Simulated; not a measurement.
# CaNi2Ga2, r2SCANh: a self-consistent calculation at fixed positions

Program: an electronic-structure code (development build), plane waves with its own PAW datasets. The cell is a known structure type with other elements put in, at an estimated volume. It was generated, and needn't be a real material.

## Input

Lengths are in Å, energies in eV and positions fractional. Keys for the starting density, mixing and convergence are left out.

```yaml
crystal:
  lattice:
    - [2.060352, 3.568629, 0.0]
    - [-2.060352, 3.568629, 0.0]
    - [0.0, 0.0, 7.128917]
  atoms:
    - { symbol: Ca, position: [0.0, 0.0, 0.0] }
    - { symbol: Ni, position: [0.3333, 0.3334, 0.63] }
    - { symbol: Ni, position: [0.6667, 0.6666, 0.37] }
    - { symbol: Ga, position: [0.3333, 0.3334, 0.27] }
    - { symbol: Ga, position: [0.6667, 0.6666, 0.73] }
kpoints:
  mp_grid: { grid: [3, 3, 2], shift: [0, 0, 0] }
magnetization:
  spin_polarized: false
scf:
  occupations: { method: cold, width: 0.1337 }
hamiltonian:
  pseudopotentials: { kind: paw }
  xc: r2scanh
basis:
  ecutwfc: 500
```

## Result

The hybrid ran on the mesh above. Its free energy and density were then corrected to a 5×5×3 mesh, by adding the change that an r2SCAN run showed between the two meshes.

- Free energy: -21089.3080 eV per cell, -4217.8616 eV per atom (its zero depends on the PAW datasets)
- Valence electrons: 72
- k-points at the start of the run: 8
- Spin: not polarised

Electrons near each atom are the smooth valence density's integral over a sphere (radii in Å: Ca 1.40, Ni 1.38, Ga 1.40). The spheres may overlap, only waves up to 11 Å⁻¹ are summed, and the values aren't ionic charges.

| Atom | Electrons |
|---|---|
| Ca 1 | 8.42 |
| Ni 2 | 17.44 |
| Ni 3 | 17.44 |
| Ga 4 | 12.04 |
| Ga 5 | 12.04 |

Long-wave Fourier components of the smooth valence density, as its integral over the cell times exp(-iG·r), in electrons:

| h k l | d, Å | Re | Im |
|---|---|---|---|
| 0 0 1 | 7.129 | -17.7 | 0.00 |
| 0 1 0 | 3.569 | -18.3 | 0.00 |
| 1 1 0 | 3.569 | -18.2 | 0.00 |
| 1 0 0 | 3.569 | -18.2 | 0.00 |
| 0 0 2 | 3.564 | -14.8 | 0.00 |
| 0 1 1 | 3.191 | 18.2 | 0.00 |
| 0 1 -1 | 3.191 | 14.9 | 0.00 |
| 1 1 1 | 3.191 | 14.9 | 0.00 |
| 1 1 -1 | 3.191 | 18.2 | 0.00 |
| 1 0 1 | 3.191 | 18.2 | 0.00 |
| 1 0 -1 | 3.191 | 14.9 | 0.00 |
| 0 1 2 | 2.522 | -4.38 | 0.00 |
| 0 1 -2 | 2.522 | 31.4 | 0.00 |
| 1 0 2 | 2.522 | -4.39 | 0.00 |

This state isn't known to be the ground state.
